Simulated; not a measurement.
# Tl3Y, r2SCAN: a self-consistent calculation at fixed positions

Program: an electronic-structure code (development build), plane waves with its own PAW datasets. The cell is strained, with displaced atoms. It was generated, and needn't be a real material.

## Input

Lengths are in Å, energies in eV and positions fractional. Keys for the starting density, mixing and convergence are left out.

```yaml
crystal:
  lattice:
    - [4.674568, -0.029438, -0.025391]
    - [-0.029438, 4.745122, 0.038948]
    - [-0.025391, 0.038948, 4.73972]
  atoms:
    - { symbol: Tl, position: [0.977316, 0.480766, 0.465383] }
    - { symbol: Tl, position: [0.486146, 0.993411, 0.37048] }
    - { symbol: Tl, position: [0.471987, 0.584853, 0.989468] }
    - { symbol: "Y", position: [0.949274, 0.015265, 0.023527] }
kpoints:
  mp_grid: { grid: [4, 4, 4], shift: [0.0, 0.5, 0.0] }
magnetization:
  spin_polarized: false
scf:
  occupations: { method: fermi_dirac }
  lower_state_search: "off"
hamiltonian:
  pseudopotentials: { kind: paw }
  xc: r2scan
basis:
  ecutwfc: 500
```

## Result

- Free energy: -38235.2812 eV per cell, -9558.8203 eV per atom (its zero depends on the PAW datasets)
- Energy extrapolated to zero smearing: -38235.2494 eV per cell
- Valence electrons: 50
- k-points at the start of the run: 32
- Spin: not polarised

Electrons near each atom are the smooth valence density's integral over a sphere (radii in Å: Tl 1.40, Y 1.40). The spheres may overlap, only waves up to 11 Å⁻¹ are summed, and the values aren't ionic charges.

| Atom | Electrons |
|---|---|
| Tl 1 | 11.36 |
| Tl 2 | 11.51 |
| Tl 3 | 11.44 |
| Y 4 | 8.92 |

Long-wave Fourier components of the smooth valence density, as the integral over the cell of the density times exp(-iG·r), in electrons:

| h k l | d, Å | Re | Im |
|---|---|---|---|
| 0 1 0 | 4.744 | -0.71 | 3.48 |
| 0 0 1 | 4.739 | 1.08 | -9.79 |
| 1 0 0 | 4.674 | -2.38 | 1.25 |
| 0 1 1 | 3.381 | 0.94 | -1.26 |
| 1 -1 0 | 3.350 | -4.27 | 6.85 |
| 1 0 -1 | 3.346 | -4.50 | -2.70 |
| 0 1 -1 | 3.326 | 1.54 | 9.35 |
| 1 0 1 | 3.310 | -4.19 | 2.37 |
| 1 1 0 | 3.309 | -2.24 | -4.34 |
| 1 -1 -1 | 2.761 | 19.6 | 0.69 |
| 1 1 1 | 2.718 | 19.5 | 6.38 |
| 1 -1 1 | 2.711 | 18.8 | 11.6 |
| 1 1 -1 | 2.708 | 20.6 | -4.45 |
| 0 2 0 | 2.372 | 16.2 | -3.51 |

This state isn't known to be the ground state.
